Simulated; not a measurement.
# Bi2K2S8B2, r2SCAN: a self-consistent calculation at fixed positions

Program: an electronic-structure code (development build), plane waves with its own PAW datasets. The cell is a known structure type with other elements put in, at an estimated volume. It was generated, and needn't be a real material.

## Input

Lengths are in Å, energies in eV and positions fractional. Keys for the starting density, mixing and convergence are left out.

```yaml
crystal:
  lattice:
    - [0.0, 6.237939, 0.0]
    - [7.485187, -3.11897, 0.0]
    - [1.518601, 0.0, -7.395399]
  atoms:
    - { symbol: Bi, position: [0.4535, 0.907, 0.2573] }
    - { symbol: Bi, position: [0.5465, 0.093, 0.7427] }
    - { symbol: K, position: [0.81908, 0.63816, 0.69226] }
    - { symbol: K, position: [0.18092, 0.36184, 0.30774] }
    - { symbol: S, position: [0.3411, 0.6822, 0.5497] }
    - { symbol: S, position: [0.6589, 0.3178, 0.4503] }
    - { symbol: S, position: [0.9657, 0.9314, 0.3195] }
    - { symbol: S, position: [0.0343, 0.0686, 0.6805] }
    - { symbol: S, position: [0.61098, 0.71916, 0.0688] }
    - { symbol: S, position: [0.89182, 0.28084, 0.9312] }
    - { symbol: S, position: [0.38902, 0.28084, 0.9312] }
    - { symbol: S, position: [0.10818, 0.71916, 0.0688] }
    - { symbol: B, position: [0.8969, 0.7938, 0.1556] }
    - { symbol: B, position: [0.1031, 0.2062, 0.8444] }
kpoints:
  mp_grid: { grid: [3, 3, 3], shift: [0.0, 0.5, 0.0] }
magnetization:
  spin_polarized: false
scf:
  occupations: { method: cold, width: 0.0123 }
  lower_state_search: "off"
hamiltonian:
  pseudopotentials: { kind: paw }
  xc: r2scan
basis:
  ecutwfc: 500
```

## Result

- Free energy: -35474.2602 eV per cell, -2533.8757 eV per atom (its zero depends on the PAW datasets)
- Energy extrapolated to zero smearing: -35474.2604 eV per cell
- Valence electrons: 102
- k-points at the start of the run: 10
- Spin: not polarised

Electrons near each atom are the smooth valence density's integral over a sphere (radii in Å: Bi 1.40, K 1.40, S 1.32, B 1.15). The spheres may overlap, only waves up to 11 Å⁻¹ are summed, and the values aren't ionic charges.

| Atom | Electrons |
|---|---|
| Bi 1 | 12.67 |
| Bi 2 | 12.67 |
| K 3 | 7.83 |
| K 4 | 7.83 |
| S 5 | 5.17 |
| S 6 | 5.17 |
| S 7 | 5.48 |
| S 8 | 5.48 |
| S 9 | 5.44 |
| S 10 | 5.44 |
| S 11 | 5.44 |
| S 12 | 5.44 |
| B 13 | 3.40 |
| B 14 | 3.40 |

Long-wave Fourier components of the smooth valence density, as its integral over the cell times exp(-iG·r), in electrons:

| h k l | d, Å | Re | Im |
|---|---|---|---|
| 0 0 1 | 7.395 | 0.57 | 0.00 |
| 0 1 0 | 7.332 | 14.1 | 0.00 |
| 0 1 1 | 5.826 | 15.5 | 0.00 |
| 1 0 0 | 5.740 | -8.92 | 0.00 |
| 1 -1 0 | 5.740 | -8.92 | 0.00 |
| 0 1 -1 | 4.751 | -13.7 | 0.00 |
| 1 -1 -1 | 4.718 | -9.97 | 0.00 |
| 1 0 1 | 4.718 | -9.97 | 0.00 |
| 1 0 -1 | 4.371 | 13.1 | 0.00 |
| 1 -1 1 | 4.371 | 13.1 | 0.00 |
| 1 1 0 | 3.848 | -12.4 | 0.00 |
| 1 -2 0 | 3.848 | -12.4 | 0.00 |
| 0 0 2 | 3.698 | -18.7 | 0.00 |
| 0 2 0 | 3.666 | -10.5 | 0.00 |

This state isn't known to be the ground state.
